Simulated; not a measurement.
# Si2Cl, a composed functional: a self-consistent calculation at fixed positions

Program: an electronic-structure code (development build), plane waves with its own PAW datasets. The cell is a known structure type with other elements put in, then strained and with its atoms displaced. It was generated, and needn't be a real material.

## Input

Lengths are in Å, energies in eV and positions fractional. Keys for the starting density, mixing and convergence are left out.

```yaml
crystal:
  lattice:
    - [2.097077, 3.602125, 0.008737]
    - [-2.01789, 3.556406, 0.045294]
    - [-0.035399, 0.030207, 3.929269]
  atoms:
    - { symbol: Si, position: [0.336946, 0.345309, 0.494007] }
    - { symbol: Si, position: [0.622435, 0.667182, 0.519067] }
    - { symbol: Cl, position: [0.116812, 0.937646, 0.954163] }
kpoints:
  mp_grid: { grid: [5, 5, 5], shift: [0.0, 0.0, 0.0] }
magnetization:
  spin_polarized: false
scf:
  occupations: { method: fermi_dirac }
  lower_state_search: "off"
hamiltonian:
  pseudopotentials: { kind: paw }
  xc: { exchange: { rpbe: 0.51, b88: 0.49 }, correlation: vwn5 }
basis:
  ecutwfc: 420
```

## Result

- Free energy: -2406.0277 eV per cell, -802.0092 eV per atom (its zero depends on the PAW datasets)
- Energy extrapolated to zero smearing: -2405.9985 eV per cell
- Valence electrons: 15
- k-points at the start of the run: 63
- Spin: not polarised

Electrons near each atom are the smooth valence density's integral over a sphere (radii in Å: Si 1.40, Cl 1.28). The spheres may overlap, only waves up to 11 Å⁻¹ are summed, and the values aren't ionic charges.

| Atom | Electrons |
|---|---|
| Si 1 | 3.37 |
| Si 2 | 3.40 |
| Cl 3 | 6.26 |

Long-wave Fourier components of the smooth valence density, as its integral over the cell times exp(-iG·r), in electrons:

| h k l | d, Å | Re | Im |
|---|---|---|---|
| 0 0 1 | 3.928 | 0.68 | 1.47 |
| 1 0 0 | 3.602 | 1.25 | -3.16 |
| 1 1 0 | 3.578 | 3.02 | -1.52 |
| 0 1 0 | 3.533 | 2.29 | 1.67 |
| 1 1 1 | 2.666 | 3.56 | -0.13 |
| 1 0 -1 | 2.665 | 2.63 | -2.40 |
| 0 1 1 | 2.658 | 3.03 | 1.82 |
| 1 0 1 | 2.644 | 3.46 | -1.20 |
| 1 1 -1 | 2.625 | 2.74 | -1.68 |
| 0 1 -1 | 2.597 | 3.62 | 0.30 |
| 2 1 0 | 2.084 | 0.74 | -1.41 |
| 1 -1 0 | 2.057 | 0.70 | -1.39 |
| 1 2 0 | 2.044 | 1.40 | 0.08 |
| 0 0 2 | 1.964 | 1.54 | 0.73 |

This state isn't known to be the ground state.
